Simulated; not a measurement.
# Au7Ga4Zn3, a composed functional: a self-consistent calculation at fixed positions

Program: an electronic-structure code (development build), plane waves with its own PAW datasets. The cell is a slab in vacuum. It was generated, and needn't be a real material.

## Input

Lengths are in Å, energies in eV and positions fractional. Keys for the starting density, mixing and convergence are left out.

```yaml
crystal:
  lattice:
    - [7.279509, 0.0, 0.0]
    - [2.927904, -6.633703, 0.0]
    - [0.0, 0.0, 20.97846075]
  atoms:
    - { symbol: Au, position: [0.761657, 0.285024, 0.57413513] }
    - { symbol: Ga, position: [0.551946, 0.675697, 0.56725993] }
    - { symbol: Ga, position: [0.397312, 0.815332, 0.40517749] }
    - { symbol: Ga, position: [0.47257, 0.128506, 0.59482251] }
    - { symbol: Ga, position: [0.942165, 0.118468, 0.44162033] }
    - { symbol: Au, position: [0.239149, 0.166753, 0.42163276] }
    - { symbol: Au, position: [0.056757, 0.678468, 0.4577586] }
    - { symbol: Au, position: [0.321872, 0.517202, 0.58532484] }
    - { symbol: Zn, position: [0.94444, 0.819576, 0.5585837] }
    - { symbol: Zn, position: [0.436453, 0.39531, 0.45707274] }
    - { symbol: Zn, position: [0.097486, 0.347924, 0.52289848] }
    - { symbol: Au, position: [0.597653, 0.973096, 0.47161731] }
    - { symbol: Au, position: [0.774631, 0.494751, 0.45173142] }
    - { symbol: Au, position: [0.234688, 0.882088, 0.53940161] }
kpoints:
  mp_grid: { grid: [3, 3, 1], shift: [0.0, 0.5, 0.0] }
magnetization:
  spin_polarized: false
scf:
  occupations: { method: fermi_dirac, width: 0.0623 }
  lower_state_search: "off"
hamiltonian:
  pseudopotentials: { kind: paw }
  xc: { exchange: r2scan, correlation: pbe }
efield:
  axis: 3
  dipole_correction: true
basis:
  ecutwfc: 500
```

## Result

- Free energy: -117259.8258 eV per cell, -8375.7018 eV per atom (its zero depends on the PAW datasets)
- Energy extrapolated to zero smearing: -117259.7867 eV per cell
- Valence electrons: 221
- k-points at the start of the run: 5
- Spin: not polarised

Electrons near each atom are the smooth valence density's integral over a sphere (radii in Å: Au 1.40, Ga 1.40, Zn 1.40). The spheres may overlap, only waves up to 11 Å⁻¹ are summed, and the values aren't ionic charges.

| Atom | Electrons |
|---|---|
| Au 1 | 17.75 |
| Ga 2 | 12.23 |
| Ga 3 | 11.93 |
| Ga 4 | 11.74 |
| Ga 5 | 12.00 |
| Au 6 | 18.08 |
| Au 7 | 17.89 |
| Au 8 | 17.96 |
| Zn 9 | 11.33 |
| Zn 10 | 11.04 |
| Zn 11 | 11.27 |
| Au 12 | 17.84 |
| Au 13 | 17.85 |
| Au 14 | 18.06 |

Long-wave Fourier components of the smooth valence density, as its integral over the cell times exp(-iG·r), in electrons:

| h k l | d, Å | Re | Im |
|---|---|---|---|
| 0 0 1 | 20.979 | -202 | 3.36 |
| 0 0 2 | 10.489 | 150 | -4.21 |
| 0 0 3 | 6.993 | -80.6 | 1.23 |
| 1 0 0 | 6.660 | -10.8 | -19.5 |
| 0 1 0 | 6.634 | -1.34 | -1.30 |
| 1 0 1 | 6.348 | 4.09 | 8.37 |
| 1 0 -1 | 6.348 | 9.90 | 24.2 |
| 0 1 1 | 6.325 | 2.12 | -7.36 |
| 0 1 -1 | 6.325 | 0.73 | 7.48 |
| 1 1 0 | 6.087 | 6.65 | -7.76 |
| 1 1 1 | 5.846 | -19.2 | 19.0 |
| 1 1 -1 | 5.846 | 8.30 | -5.87 |
| 1 0 2 | 5.622 | 6.33 | 5.10 |
| 1 0 -2 | 5.622 | -1.22 | -21.1 |

This state isn't known to be the ground state.
